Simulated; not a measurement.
# Cd2Ba4, a composed functional: a self-consistent calculation at fixed positions

Program: an electronic-structure code (development build), plane waves with its own PAW datasets. The cell is strained, with displaced atoms. It was generated, and needn't be a real material.

## Input

Lengths are in Å, energies in eV and positions fractional. Keys for the starting density, mixing and convergence are left out.

```yaml
crystal:
  lattice:
    - [-2.047084, 2.122224, 7.578962]
    - [4.266004, 0.064095, 0.030281]
    - [0.12819, 8.717834, -0.028315]
  atoms:
    - { symbol: Cd, position: [0.99238, 0.989605, 0.003707] }
    - { symbol: Cd, position: [0.955163, 0.958636, 0.532981] }
    - { symbol: Ba, position: [0.739698, 0.227313, 0.339457] }
    - { symbol: Ba, position: [0.750787, 0.216176, 0.770715] }
    - { symbol: Ba, position: [0.256181, 0.553068, 0.193163] }
    - { symbol: Ba, position: [0.254574, 0.631791, 0.692647] }
kpoints:
  mp_grid: { grid: [3, 5, 2], shift: [0.5, 0.0, 0.5] }
magnetization:
  spin_polarized: false
scf:
  occupations: { method: gaussian, width: 0.2002 }
  lower_state_search: "off"
hamiltonian:
  pseudopotentials: { kind: paw }
  xc: { exchange: { slater: 0.1, rpbe: 0.9 }, correlation: lda }
basis:
  ecutwfc: 420
```

## Result

- Free energy: -40590.6712 eV per cell, -6765.1119 eV per atom (its zero depends on the PAW datasets)
- Energy extrapolated to zero smearing: -40590.6123 eV per cell
- Valence electrons: 80
- k-points at the start of the run: 15
- Spin: not polarised

Electrons near each atom are the smooth valence density's integral over a sphere (radii in Å: Cd 1.40, Ba 1.40). The spheres may overlap, only waves up to 11 Å⁻¹ are summed, and the values aren't ionic charges.

| Atom | Electrons |
|---|---|
| Cd 1 | 18.75 |
| Cd 2 | 18.90 |
| Ba 3 | 7.40 |
| Ba 4 | 7.46 |
| Ba 5 | 7.36 |
| Ba 6 | 7.37 |

Long-wave Fourier components of the smooth valence density, as its integral over the cell times exp(-iG·r), in electrons:

| h k l | d, Å | Re | Im |
|---|---|---|---|
| 0 0 1 | 8.393 | -3.07 | 4.71 |
| 1 0 0 | 7.601 | 35.7 | 6.15 |
| 1 0 1 | 6.585 | -0.85 | -3.46 |
| 1 0 -1 | 5.003 | 3.12 | -9.89 |
| 0 0 2 | 4.196 | 15.2 | -8.11 |
| 1 0 2 | 4.181 | 19.2 | -1.63 |
| 0 1 0 | 4.121 | 24.7 | 0.23 |
| 1 -1 0 | 4.091 | 16.4 | 10.3 |
| 2 0 1 | 3.877 | 2.43 | -4.72 |
| 0 1 1 | 3.850 | -1.87 | 2.72 |
| 2 0 0 | 3.800 | 9.12 | 9.79 |
| 1 -1 1 | 3.750 | 3.31 | 0.04 |
| 1 -1 -1 | 3.608 | 2.39 | -0.75 |
| 0 1 -1 | 3.565 | 2.12 | -5.83 |

This state isn't known to be the ground state.
